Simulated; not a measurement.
# Er4Pd4Sn4, a composed functional: a self-consistent calculation at fixed positions

Program: an electronic-structure code (development build), plane waves with its own PAW datasets. The cell is a known structure type with other elements put in, at an estimated volume. It was generated, and needn't be a real material.

## Input

Lengths are in Å, energies in eV and positions fractional. Keys for the starting density, mixing and convergence are left out.

```yaml
crystal:
  lattice:
    - [7.339634, 0.0, 0.0]
    - [0.0, 4.595249, 0.0]
    - [0.0, 0.0, 7.834507]
  atoms:
    - { symbol: Er, position: [0.0, 0.25, 0.7] }
    - { symbol: Er, position: [0.5, 0.75, 0.2] }
    - { symbol: Er, position: [0.5, 0.25, 0.8] }
    - { symbol: Er, position: [0.0, 0.75, 0.3] }
    - { symbol: Pd, position: [0.199, 0.25, 0.09] }
    - { symbol: Pd, position: [0.301, 0.75, 0.59] }
    - { symbol: Pd, position: [0.699, 0.25, 0.41] }
    - { symbol: Pd, position: [0.801, 0.75, 0.91] }
    - { symbol: Sn, position: [0.301, 0.25, 0.41] }
    - { symbol: Sn, position: [0.199, 0.75, 0.91] }
    - { symbol: Sn, position: [0.801, 0.25, 0.09] }
    - { symbol: Sn, position: [0.699, 0.75, 0.59] }
kpoints:
  mp_grid: { grid: [3, 4, 3], shift: [0.0, 0.5, 0.0] }
magnetization:
  spin_polarized: false
scf:
  occupations: { method: fermi_dirac, width: 0.0352 }
  lower_state_search: "off"
hamiltonian:
  pseudopotentials: { kind: paw }
  xc: { exchange: { pbe: 0.4, slater: 0.6 }, correlation: pbe }
basis:
  ecutwfc: 420
```

## Result

- Free energy: -98698.9311 eV per cell, -8224.9109 eV per atom (its zero depends on the PAW datasets)
- Energy extrapolated to zero smearing: -98698.6434 eV per cell
- Valence electrons: 216
- k-points at the start of the run: 8
- Spin: not polarised

Electrons near each atom are the smooth valence density's integral over a sphere (radii in Å: Er 1.40, Pd 1.40, Sn 1.40). The spheres may overlap, only waves up to 11 Å⁻¹ are summed, and the values aren't ionic charges.

| Atom | Electrons |
|---|---|
| Er 1 | 19.96 |
| Er 2 | 19.96 |
| Er 3 | 19.96 |
| Er 4 | 19.96 |
| Pd 5 | 17.36 |
| Pd 6 | 17.36 |
| Pd 7 | 17.36 |
| Pd 8 | 17.36 |
| Sn 9 | 12.42 |
| Sn 10 | 12.42 |
| Sn 11 | 12.42 |
| Sn 12 | 12.42 |

Long-wave Fourier components of the smooth valence density, as its integral over the cell times exp(-iG·r), in electrons:

| h k l | d, Å | Re | Im |
|---|---|---|---|
| 1 0 1 | 5.356 | 5.58 | 0.00 |
| 1 0 -1 | 5.356 | 5.58 | 0.00 |
| 0 1 1 | 3.964 | 13.0 | 0.00 |
| 0 1 -1 | 3.964 | -13.0 | 0.00 |
| 0 0 2 | 3.917 | -14.0 | 0.00 |
| 2 0 0 | 3.670 | -8.26 | 0.00 |
| 1 1 1 | 3.488 | -12.1 | 0.00 |
| 1 1 -1 | 3.488 | -12.1 | 0.00 |
| 1 -1 1 | 3.488 | 12.1 | 0.00 |
| 1 -1 -1 | 3.488 | 12.1 | 0.00 |
| 1 0 2 | 3.456 | -12.9 | 0.00 |
| 1 0 -2 | 3.456 | 12.9 | 0.00 |
| 2 0 1 | 3.323 | -4.67 | 0.00 |
| 2 0 -1 | 3.323 | 4.67 | 0.00 |

This state isn't known to be the ground state.
